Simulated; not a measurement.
# HgCs2NaF6, PBE: a self-consistent calculation at fixed positions

Program: an electronic-structure code (development build), plane waves with its own PAW datasets. The cell is a known structure type with other elements put in, at an estimated volume. It was generated, and needn't be a real material.

## Input

Lengths are in Å, energies in eV and positions fractional. Keys for the starting density, mixing and convergence are left out.

```yaml
crystal:
  lattice:
    - [0.0, 4.556139, 4.556139]
    - [4.556139, 0.0, 4.556139]
    - [4.556139, 4.556139, 0.0]
  atoms:
    - { symbol: Hg, position: [0.0, 0.0, 0.0] }
    - { symbol: Cs, position: [0.25, 0.25, 0.25] }
    - { symbol: Cs, position: [0.75, 0.75, 0.75] }
    - { symbol: Na, position: [0.5, 0.5, 0.5] }
    - { symbol: F, position: [0.76, 0.24, 0.24] }
    - { symbol: F, position: [0.24, 0.76, 0.24] }
    - { symbol: F, position: [0.24, 0.76, 0.76] }
    - { symbol: F, position: [0.76, 0.24, 0.76] }
    - { symbol: F, position: [0.24, 0.24, 0.76] }
    - { symbol: F, position: [0.76, 0.76, 0.24] }
kpoints:
  mp_grid: { grid: [4, 4, 4], shift: [0.0, 0.0, 0.0] }
magnetization:
  spin_polarized: false
scf:
  occupations: { method: cold, width: 0.0286 }
  lower_state_search: "off"
hamiltonian:
  pseudopotentials: { kind: paw }
  xc: pbe
basis:
  ecutwfc: 420
```

## Result

- Free energy: -31496.3581 eV per cell, -3149.6358 eV per atom (its zero depends on the PAW datasets)
- Energy extrapolated to zero smearing: -31496.3570 eV per cell
- Valence electrons: 89
- k-points at the start of the run: 8
- Spin: not polarised

Electrons near each atom are the smooth valence density's integral over a sphere (radii in Å: Hg 1.40, Cs 1.40, Na 1.40, F 0.96). The spheres may overlap, only waves up to 11 Å⁻¹ are summed, and the values aren't ionic charges.

| Atom | Electrons |
|---|---|
| Hg 1 | 18.51 |
| Cs 2 | 6.70 |
| Cs 3 | 6.70 |
| Na 4 | 8.30 |
| F 5 | 6.65 |
| F 6 | 6.65 |
| F 7 | 6.65 |
| F 8 | 6.65 |
| F 9 | 6.65 |
| F 10 | 6.65 |

Long-wave Fourier components of the smooth valence density, as its integral over the cell times exp(-iG·r), in electrons:

| h k l | d, Å | Re | Im |
|---|---|---|---|
| 0 0 1 | 5.261 | 11.3 | 0.00 |
| 0 1 0 | 5.261 | 11.3 | 0.00 |
| 1 0 0 | 5.261 | 11.3 | 0.00 |
| 1 1 1 | 5.261 | 11.3 | 0.00 |
| 0 1 1 | 4.556 | 25.5 | 0.00 |
| 1 0 1 | 4.556 | 25.5 | 0.00 |
| 1 1 0 | 4.556 | 25.5 | 0.00 |
| 0 1 -1 | 3.222 | 15.5 | 0.00 |
| 1 0 -1 | 3.222 | 15.5 | 0.00 |
| 1 1 2 | 3.222 | 15.5 | 0.00 |
| 1 2 1 | 3.222 | 15.5 | 0.00 |
| 1 -1 0 | 3.222 | 15.5 | 0.00 |
| 2 1 1 | 3.222 | 15.5 | 0.00 |
| 0 1 2 | 2.748 | 4.45 | 0.00 |

This state isn't known to be the ground state.
